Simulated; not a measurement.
# NdAg2, PBE: a self-consistent calculation at fixed positions

Program: an electronic-structure code (development build), plane waves with its own PAW datasets. The cell is a slab in vacuum. It was generated, and needn't be a real material.

## Input

Lengths are in Å, energies in eV and positions fractional. Keys for the starting density, mixing and convergence are left out.

```yaml
crystal:
  lattice:
    - [6.869773, 0.0, 0.0]
    - [0.003675, 4.660641, 0.0]
    - [0.0, 0.0, 11.748446]
  atoms:
    - { symbol: Nd, position: [0.992619, 0.107463, 0.052031] }
    - { symbol: Ag, position: [0.496323, 0.084088, 0.281844] }
    - { symbol: Ag, position: [0.509182, 0.537024, 0.16565] }
kpoints:
  mp_grid: { grid: [3, 4, 1], shift: [0.0, 0.0, 0.0] }
magnetization:
  spin_polarized: false
scf:
  occupations: { method: fermi_dirac }
  lower_state_search: "off"
hamiltonian:
  pseudopotentials: { kind: paw }
  xc: pbe
basis:
  ecutwfc: 420
```

## Result

- Free energy: -22506.0882 eV per cell, -7502.0294 eV per atom (its zero depends on the PAW datasets)
- Energy extrapolated to zero smearing: -22505.6513 eV per cell
- Valence electrons: 52
- k-points at the start of the run: 7
- Spin: not polarised

Electrons near each atom are the smooth valence density's integral over a sphere (radii in Å: Nd 1.40, Ag 1.40). The spheres may overlap, only waves up to 11 Å⁻¹ are summed, and the values aren't ionic charges.

| Atom | Electrons |
|---|---|
| Nd 1 | 11.39 |
| Ag 2 | 17.95 |
| Ag 3 | 17.94 |

Long-wave Fourier components of the smooth valence density, as its integral over the cell times exp(-iG·r), in electrons:

| h k l | d, Å | Re | Im |
|---|---|---|---|
| 0 0 1 | 11.748 | 18.0 | -38.3 |
| 1 0 0 | 6.870 | -23.5 | 1.15 |
| 1 0 1 | 5.930 | 5.72 | 28.8 |
| 1 0 -1 | 5.930 | 4.46 | -26.7 |
| 0 0 2 | 5.874 | -15.2 | -14.9 |
| 0 1 0 | 4.661 | 5.47 | -10.2 |
| 1 0 2 | 4.465 | 30.8 | 2.09 |
| 1 0 -2 | 4.465 | 28.4 | -1.59 |
| 0 1 1 | 4.332 | -9.99 | -4.34 |
| 0 1 -1 | 4.332 | 2.82 | 0.40 |
| 0 0 3 | 3.916 | -1.60 | 4.71 |
| 1 1 0 | 3.858 | 7.91 | -1.94 |
| 1 -1 0 | 3.855 | 8.15 | 0.30 |
| 1 1 1 | 3.666 | 17.2 | -9.50 |

This state isn't known to be the ground state.
